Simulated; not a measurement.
# GeP, PBE: a self-consistent calculation at fixed positions

Program: an electronic-structure code (development build), plane waves with its own PAW datasets. The cell is a known structure type with other elements put in, at an estimated volume. It was generated, and needn't be a real material.

## Input

Lengths are in Å, energies in eV and positions fractional. Keys for the starting density, mixing and convergence are left out.

```yaml
crystal:
  lattice:
    - [0.0, 3.582441, 0.0]
    - [3.582441, 0.0, 0.0]
    - [1.791221, 1.791221, -2.788058]
  atoms:
    - { symbol: Ge, position: [0.0, 0.0, 0.0] }
    - { symbol: P, position: [0.428, 0.428, 0.144] }
kpoints:
  mp_grid: { grid: [6, 6, 6], shift: [0.0, 0.0, 0.0] }
magnetization:
  spin_polarized: false
scf:
  occupations: { method: fermi_dirac, width: 0.0394 }
  lower_state_search: "off"
hamiltonian:
  pseudopotentials: { kind: paw }
  xc: pbe
basis:
  ecutwfc: 420
```

## Result

- Free energy: -5050.5361 eV per cell, -2525.2680 eV per atom (its zero depends on the PAW datasets)
- Energy extrapolated to zero smearing: -5050.5328 eV per cell
- Valence electrons: 19
- k-points at the start of the run: 30
- Spin: not polarised

Electrons near each atom are the smooth valence density's integral over a sphere (radii in Å: Ge 1.40, P 1.39). The spheres may overlap, only waves up to 11 Å⁻¹ are summed, and the values aren't ionic charges.

| Atom | Electrons |
|---|---|
| Ge 1 | 12.98 |
| P 2 | 4.63 |

Long-wave Fourier components of the smooth valence density, as its integral over the cell times exp(-iG·r), in electrons:

| h k l | d, Å | Re | Im |
|---|---|---|---|
| 0 1 1 | 3.014 | 8.05 | 0.79 |
| 1 0 0 | 3.014 | 8.05 | -0.79 |
| 1 0 1 | 3.014 | 8.05 | 0.79 |
| 0 1 0 | 3.014 | 8.05 | -0.79 |
| 0 0 1 | 2.788 | 10.1 | -1.19 |
| 1 1 1 | 2.533 | 9.78 | 0.00 |
| 1 -1 0 | 2.533 | 9.78 | 0.00 |
| 1 1 0 | 1.875 | 6.98 | 0.10 |
| 1 -1 -1 | 1.875 | 6.98 | 0.10 |
| 1 1 2 | 1.875 | 6.98 | -0.10 |
| 1 -1 1 | 1.875 | 6.98 | -0.10 |
| 0 2 1 | 1.791 | 6.66 | 0.00 |
| 2 0 1 | 1.791 | 6.66 | 0.00 |
| 1 0 -1 | 1.650 | 6.15 | 0.15 |

This state isn't known to be the ground state.
